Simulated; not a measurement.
# Cr2F6, PBE with spin-orbit coupling: a self-consistent calculation at fixed positions

Program: an electronic-structure code (development build), plane waves with its own PAW datasets. The cell is a known structure type with other elements put in, at an estimated volume. It was generated, and needn't be a real material.

## Input

Lengths are in Å, energies in eV and positions fractional. Keys for the starting density, mixing and convergence are left out.

```yaml
crystal:
  lattice:
    - [2.278518, -1.615066, -4.101391]
    - [0.0, 2.792869, -4.101391]
    - [3.124451, 1.615066, 4.101391]
  atoms:
    - { symbol: Cr, position: [0.0, 0.0, 0.0], spin: 3, spin_axis: [0.57828, 0.29892, 0.7591] }
    - { symbol: Cr, position: [0.5, 0.5, 0.5], spin: -3, spin_axis: [0.57828, 0.29892, 0.7591] }
    - { symbol: F, position: [0.9, 0.6, 0.75] }
    - { symbol: F, position: [0.25, 0.9, 0.75] }
    - { symbol: F, position: [0.6, 0.25, 0.75] }
    - { symbol: F, position: [0.1, 0.4, 0.25] }
    - { symbol: F, position: [0.75, 0.1, 0.25] }
    - { symbol: F, position: [0.4, 0.75, 0.25] }
kpoints:
  mp_grid: { grid: [5, 5, 4], shift: [0.5, 0.5, 0.5] }
magnetization:
  noncollinear: true
  spin_orbit: true
scf:
  occupations: { method: cold, width: 0.0862 }
hamiltonian:
  pseudopotentials: { kind: paw_fr }
  xc: pbe
basis:
  ecutwfc: 420
```

## Result

- Free energy: -11610.2048 eV per cell, -1451.2756 eV per atom (its zero depends on the PAW datasets)
- Energy extrapolated to zero smearing: -11610.2048 eV per cell
- Valence electrons: 70
- k-points at the start of the run: 30
- Spin: spinor wavefunctions
- Total spin moment of the cell: about (-2.8, 5.3, 0.0) μB

Electrons near each atom are the smooth valence density's integral over a sphere (radii in Å: Cr 1.40, F 0.96). The spheres may overlap, only waves up to 11 Å⁻¹ are summed, and the values aren't ionic charges. The spin moments are the program's own, under a smooth weight round each atom that overlaps its neighbours', so an atom can show some of a neighbour's spin and they needn't add up to the total.

| Atom | Electrons | Spin moment (x, y, z), μB |
|---|---|---|
| Cr 1 | 13.64 | -1.23, 2.32, 0.15 |
| Cr 2 | 13.64 | -1.18, 2.35, -0.15 |
| F 3 | 6.71 | -0.12, 0.24, 0.00 |
| F 4 | 6.71 | -0.12, 0.24, 0.00 |
| F 5 | 6.71 | -0.12, 0.24, 0.00 |
| F 6 | 6.71 | -0.12, 0.24, 0.00 |
| F 7 | 6.71 | -0.12, 0.24, 0.00 |
| F 8 | 6.71 | -0.12, 0.24, 0.00 |

Long-wave Fourier components of the smooth valence density, as its integral over the cell times exp(-iG·r), in electrons:

| h k l | d, Å | Re | Im |
|---|---|---|---|
| 1 1 0 | 3.643 | 22.4 | 0.00 |
| 0 1 -1 | 3.643 | 22.4 | 0.00 |
| 1 0 -1 | 3.643 | 22.4 | 0.00 |
| 0 1 1 | 2.683 | 15.2 | 0.00 |
| 1 0 1 | 2.683 | 15.2 | 0.00 |
| 1 1 -2 | 2.683 | 15.2 | 0.00 |
| 1 -1 0 | 2.481 | 1.81 | 0.00 |
| 1 2 -1 | 2.481 | 1.81 | 0.00 |
| 2 1 -1 | 2.481 | 1.81 | 0.00 |
| 0 0 2 | 2.291 | -12.1 | 0.00 |
| 1 -1 -1 | 2.182 | -22.3 | 0.00 |
| 1 -1 1 | 2.182 | 22.3 | 0.00 |
| 1 2 0 | 2.182 | 22.3 | 0.00 |
| 2 1 0 | 2.182 | -22.3 | 0.00 |

This state isn't known to be the ground state.
